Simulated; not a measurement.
# Cu2Ti4S7Se, a composed functional: a self-consistent calculation at fixed positions

Program: an electronic-structure code (development build), plane waves with its own PAW datasets. The cell is a crystal's, with a point defect. It was generated, and needn't be a real material.

## Input

Lengths are in Å, energies in eV and positions fractional. Keys for the starting density, mixing and convergence are left out.

```yaml
crystal:
  lattice:
    - [-0.015746, 5.075072, 5.105642]
    - [5.080726, 0.008235, 5.081662]
    - [5.125321, 5.095687, -0.03636]
  atoms:
    - { symbol: Cu, position: [0.121197, 0.129437, 0.133606] }
    - { symbol: Cu, position: [0.882095, 0.859018, 0.895894] }
    - { symbol: Ti, position: [0.505268, 0.512562, 0.504577] }
    - { symbol: Ti, position: [0.008783, 0.501906, 0.494671] }
    - { symbol: Ti, position: [0.506822, 0.490684, 0.9885] }
    - { symbol: Ti, position: [0.534131, 0.0002, 0.488644] }
    - { symbol: S, position: [0.272598, 0.243896, 0.259196] }
    - { symbol: S, position: [0.271171, 0.718519, 0.742744] }
    - { symbol: Se, position: [0.268015, 0.242041, 0.725181] }
    - { symbol: S, position: [0.744203, 0.265942, 0.746606] }
    - { symbol: S, position: [0.746443, 0.263324, 0.250316] }
    - { symbol: S, position: [0.712442, 0.767012, 0.778115] }
    - { symbol: S, position: [0.25222, 0.735134, 0.228609] }
    - { symbol: S, position: [0.736855, 0.743742, 0.248983] }
kpoints:
  mp_grid: { grid: [3, 3, 3], shift: [0.5, 0.5, 0.5] }
magnetization:
  spin_polarized: false
scf:
  occupations: { method: fermi_dirac }
  lower_state_search: "off"
hamiltonian:
  pseudopotentials: { kind: paw }
  xc: { exchange: r2scan, correlation: pbesol }
basis:
  ecutwfc: 500
```

## Result

- Free energy: -35166.0318 eV per cell, -2511.8594 eV per atom (its zero depends on the PAW datasets)
- Energy extrapolated to zero smearing: -35165.8902 eV per cell
- Valence electrons: 144
- k-points at the start of the run: 14
- Spin: not polarised

Electrons near each atom are the smooth valence density's integral over a sphere (radii in Å: Cu 1.40, Ti 1.40, S 1.32, Se 1.40). The spheres may overlap, only waves up to 11 Å⁻¹ are summed, and the values aren't ionic charges.

| Atom | Electrons |
|---|---|
| Cu 1 | 18.71 |
| Cu 2 | 18.87 |
| Ti 3 | 10.96 |
| Ti 4 | 10.72 |
| Ti 5 | 10.90 |
| Ti 6 | 10.85 |
| S 7 | 5.49 |
| S 8 | 5.52 |
| Se 9 | 15.31 |
| S 10 | 5.51 |
| S 11 | 5.51 |
| S 12 | 5.47 |
| S 13 | 5.45 |
| S 14 | 5.59 |

Long-wave Fourier components of the smooth valence density, as its integral over the cell times exp(-iG·r), in electrons:

| h k l | d, Å | Re | Im |
|---|---|---|---|
| 0 0 1 | 5.929 | 4.00 | 6.77 |
| 1 0 0 | 5.897 | 0.67 | -7.32 |
| 1 1 1 | 5.874 | -2.63 | -7.25 |
| 0 1 0 | 5.861 | 1.80 | -8.37 |
| 1 1 0 | 5.112 | -10.0 | 2.06 |
| 0 1 1 | 5.111 | 8.33 | 1.62 |
| 1 0 1 | 5.081 | 11.7 | -1.82 |
| 1 0 -1 | 3.636 | 22.4 | 6.11 |
| 1 1 2 | 3.614 | -22.5 | 6.00 |
| 0 1 -1 | 3.608 | 22.1 | 6.52 |
| 2 1 1 | 3.599 | -39.5 | 0.97 |
| 1 -1 0 | 3.593 | 39.7 | -0.42 |
| 1 2 1 | 3.593 | -39.8 | -6.15 |
| 0 1 2 | 3.096 | -37.5 | 11.3 |

This state isn't known to be the ground state.
